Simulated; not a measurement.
# O6Li2Cd2, r2SCANh: a self-consistent calculation at fixed positions

Program: an electronic-structure code (development build), plane waves with its own PAW datasets. The cell is a known structure type with other elements put in, at an estimated volume. It was generated, and needn't be a real material.

## Input

Lengths are in Å, energies in eV and positions fractional. Keys for the starting density, mixing and convergence are left out.

```yaml
crystal:
  lattice:
    - [5.037208, 0.0, 0.0]
    - [-2.518604, 4.362352, 0.0]
    - [0.0, 0.0, 4.753991]
  atoms:
    - { symbol: O, position: [0.3425, 0.094, 0.9152] }
    - { symbol: O, position: [0.2485, 0.3425, 0.4152] }
    - { symbol: O, position: [0.906, 0.2485, 0.9152] }
    - { symbol: O, position: [0.6575, 0.906, 0.4152] }
    - { symbol: O, position: [0.7515, 0.6575, 0.9152] }
    - { symbol: O, position: [0.094, 0.7515, 0.4152] }
    - { symbol: Li, position: [0.0, 0.0, 0.661] }
    - { symbol: Li, position: [0.0, 0.0, 0.161] }
    - { symbol: Cd, position: [0.3333, 0.6667, 0.25] }
    - { symbol: Cd, position: [0.6666, 0.3333, 0.75] }
kpoints:
  mp_grid: { grid: [3, 3, 2], shift: [0, 0, 0] }
magnetization:
  spin_polarized: false
scf:
  occupations: { method: gaussian, width: 0.0206 }
hamiltonian:
  pseudopotentials: { kind: paw }
  xc: r2scanh
basis:
  ecutwfc: 500
```

## Result

The hybrid ran on the mesh above. Its free energy and density were then corrected to a 4×4×4 mesh, by adding the change that an r2SCAN run showed between the two meshes.

- Free energy: -20331.3646 eV per cell, -2033.1365 eV per atom (its zero depends on the PAW datasets)
- Valence electrons: 82
- k-points at the start of the run: 10
- Spin: not polarised

Electrons near each atom are the smooth valence density's integral over a sphere (radii in Å: O 0.95, Li 1.40, Cd 1.40). The spheres may overlap, only waves up to 11 Å⁻¹ are summed, and the values aren't ionic charges.

| Atom | Electrons |
|---|---|
| O 1 | 5.81 |
| O 2 | 5.82 |
| O 3 | 5.81 |
| O 4 | 5.81 |
| O 5 | 5.82 |
| O 6 | 5.81 |
| Li 7 | 4.36 |
| Li 8 | 4.36 |
| Cd 9 | 21.08 |
| Cd 10 | 21.08 |

Long-wave Fourier components of the smooth valence density, as its integral over the cell times exp(-iG·r), in electrons:

| h k l | d, Å | Re | Im |
|---|---|---|---|
| 0 1 0 | 4.362 | -8.37 | 0.00 |
| 1 0 0 | 4.362 | -8.37 | 0.00 |
| 1 -1 0 | 4.362 | -8.37 | 0.00 |
| 0 1 1 | 3.214 | 27.2 | -5.81 |
| 0 1 -1 | 3.214 | -27.2 | -5.81 |
| 1 0 1 | 3.214 | -27.2 | 5.82 |
| 1 0 -1 | 3.214 | 27.2 | 5.83 |
| 1 -1 1 | 3.214 | 27.2 | -5.81 |
| 1 -1 -1 | 3.214 | -27.2 | -5.83 |
| 1 1 0 | 2.519 | 17.2 | 0.00 |
| 1 -2 0 | 2.519 | 17.2 | 0.01 |
| 2 -1 0 | 2.519 | 17.2 | 0.01 |
| 0 0 2 | 2.377 | -13.1 | 16.2 |
| 1 1 1 | 2.226 | 6.24 | -10.4 |

This state isn't known to be the ground state.
